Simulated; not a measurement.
# TaS2Pb, PBE with spin-orbit coupling: a self-consistent calculation at fixed positions

Program: an electronic-structure code (development build), plane waves with its own PAW datasets. The cell is a known structure type with other elements put in, then strained and with its atoms displaced. It was generated, and needn't be a real material.

## Input

Lengths are in Å, energies in eV and positions fractional. Keys for the starting density, mixing and convergence are left out.

```yaml
crystal:
  lattice:
    - [3.350523, 0.034966, 0.016137]
    - [-1.64498, 2.734015, 0.059525]
    - [0.043861, 0.212142, 8.973626]
  atoms:
    - { symbol: Ta, position: [0.335438, 0.70102, 0.513157] }
    - { symbol: S, position: [0.989532, 0.955709, 0.300955] }
    - { symbol: S, position: [0.997319, 0.008806, 0.701234] }
    - { symbol: Pb, position: [0.968105, 0.959897, 0.012201] }
kpoints:
  mp_grid: { grid: [6, 7, 2], shift: [0.5, 0.5, 0.0] }
magnetization:
  noncollinear: true
  spin_orbit: true
scf:
  occupations: { method: gaussian, width: 0.0156 }
hamiltonian:
  pseudopotentials: { kind: paw_fr }
  xc: pbe
basis:
  ecutwfc: 420
```

## Result

- Free energy: -23706.2521 eV per cell, -5926.5630 eV per atom (its zero depends on the PAW datasets)
- Energy extrapolated to zero smearing: -23706.2519 eV per cell
- Valence electrons: 39
- k-points at the start of the run: 42
- Spin: spinor wavefunctions, with every site's spin moment under 0.01 μB

Electrons near each atom are the smooth valence density's integral over a sphere (radii in Å: Ta 1.40, S 1.32, Pb 1.40). The spheres may overlap, only waves up to 11 Å⁻¹ are summed, and the values aren't ionic charges.

| Atom | Electrons |
|---|---|
| Ta 1 | 11.11 |
| S 2 | 5.38 |
| S 3 | 5.48 |
| Pb 4 | 12.09 |

Long-wave Fourier components of the smooth valence density, as the integral over the cell of the density times exp(-iG·r), in electrons:

| h k l | d, Å | Re | Im |
|---|---|---|---|
| 0 0 1 | 8.965 | -2.43 | 0.01 |
| 0 0 2 | 4.483 | 12.5 | -2.99 |
| 0 0 3 | 2.989 | 5.33 | -0.13 |
| 1 0 0 | 2.888 | 8.71 | -3.70 |
| 1 -1 0 | 2.834 | 7.62 | 3.81 |
| 1 0 1 | 2.776 | 8.96 | 5.60 |
| 0 1 0 | 2.749 | 9.09 | 7.69 |
| 1 0 -1 | 2.723 | 7.52 | 6.89 |
| 1 -1 -1 | 2.716 | 10.1 | -3.70 |
| 1 -1 1 | 2.689 | 8.08 | -5.16 |
| 0 1 1 | 2.664 | 7.08 | -4.33 |
| 0 1 -1 | 2.593 | 6.26 | -3.11 |
| 1 0 2 | 2.465 | -0.17 | -3.57 |
| 1 -1 -2 | 2.414 | -0.93 | 3.72 |

This state isn't known to be the ground state.
